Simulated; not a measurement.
# Sr2Pb2Br2, Hartree-Fock: a self-consistent calculation at fixed positions

Program: an electronic-structure code (development build), plane waves with its own PAW datasets. The cell is a known structure type with other elements put in, at an estimated volume. It was generated, and needn't be a real material.

## Input

Lengths are in Å, energies in eV and positions fractional. Keys for the starting density, mixing and convergence are left out.

```yaml
crystal:
  lattice:
    - [4.735501, 0.0, 0.0]
    - [0.0, 4.735501, 0.0]
    - [0.0, 0.0, 8.11514]
  atoms:
    - { symbol: Sr, position: [0.0, 0.5, 0.155] }
    - { symbol: Sr, position: [0.5, 0.0, 0.845] }
    - { symbol: Pb, position: [0.0, 0.0, 0.0] }
    - { symbol: Pb, position: [0.5, 0.5, 0.0] }
    - { symbol: Br, position: [0.0, 0.5, 0.68] }
    - { symbol: Br, position: [0.5, 0.0, 0.32] }
kpoints:
  mp_grid: { grid: [2, 2, 1], shift: [0, 0, 0] }
magnetization:
  spin_polarized: false
scf:
  occupations: { method: fermi_dirac }
hamiltonian:
  pseudopotentials: { kind: paw }
  xc: hf
basis:
  ecutwfc: 420
```

## Result

The hybrid ran on the mesh above. Its free energy and density were then corrected to a 4×4×3 mesh, by adding the change that a PBE run showed between the two meshes.

- Free energy: -36028.3994 eV per cell, -6004.7332 eV per atom (its zero depends on the PAW datasets)
- Valence electrons: 62
- k-points at the start of the run: 3
- Spin: not polarised

Electrons near each atom are the smooth valence density's integral over a sphere (radii in Å: Sr 1.40, Pb 1.40, Br 1.40). The spheres may overlap, only waves up to 11 Å⁻¹ are summed, and the values aren't ionic charges.

| Atom | Electrons |
|---|---|
| Sr 1 | 8.42 |
| Sr 2 | 8.42 |
| Pb 3 | 12.44 |
| Pb 4 | 12.44 |
| Br 5 | 6.10 |
| Br 6 | 6.10 |

Long-wave Fourier components of the smooth valence density, as its integral over the cell times exp(-iG·r), in electrons:

| h k l | d, Å | Re | Im |
|---|---|---|---|
| 0 0 1 | 8.115 | 29.7 | 0.00 |
| 0 1 1 | 4.090 | 0.00 | 2.08 |
| 0 1 -1 | 4.090 | 0.00 | -2.08 |
| 1 0 1 | 4.090 | 0.00 | -2.08 |
| 1 0 -1 | 4.090 | 0.00 | 2.08 |
| 0 0 2 | 4.058 | 9.80 | 0.00 |
| 1 1 0 | 3.349 | -0.71 | 0.00 |
| 1 -1 0 | 3.349 | -0.71 | 0.00 |
| 1 1 1 | 3.095 | 12.6 | 0.00 |
| 1 1 -1 | 3.095 | 12.6 | 0.00 |
| 1 -1 1 | 3.095 | 12.6 | 0.00 |
| 1 -1 -1 | 3.095 | 12.6 | 0.00 |
| 0 1 2 | 3.081 | 0.00 | 13.6 |
| 0 1 -2 | 3.081 | 0.00 | -13.6 |

This state isn't known to be the ground state.
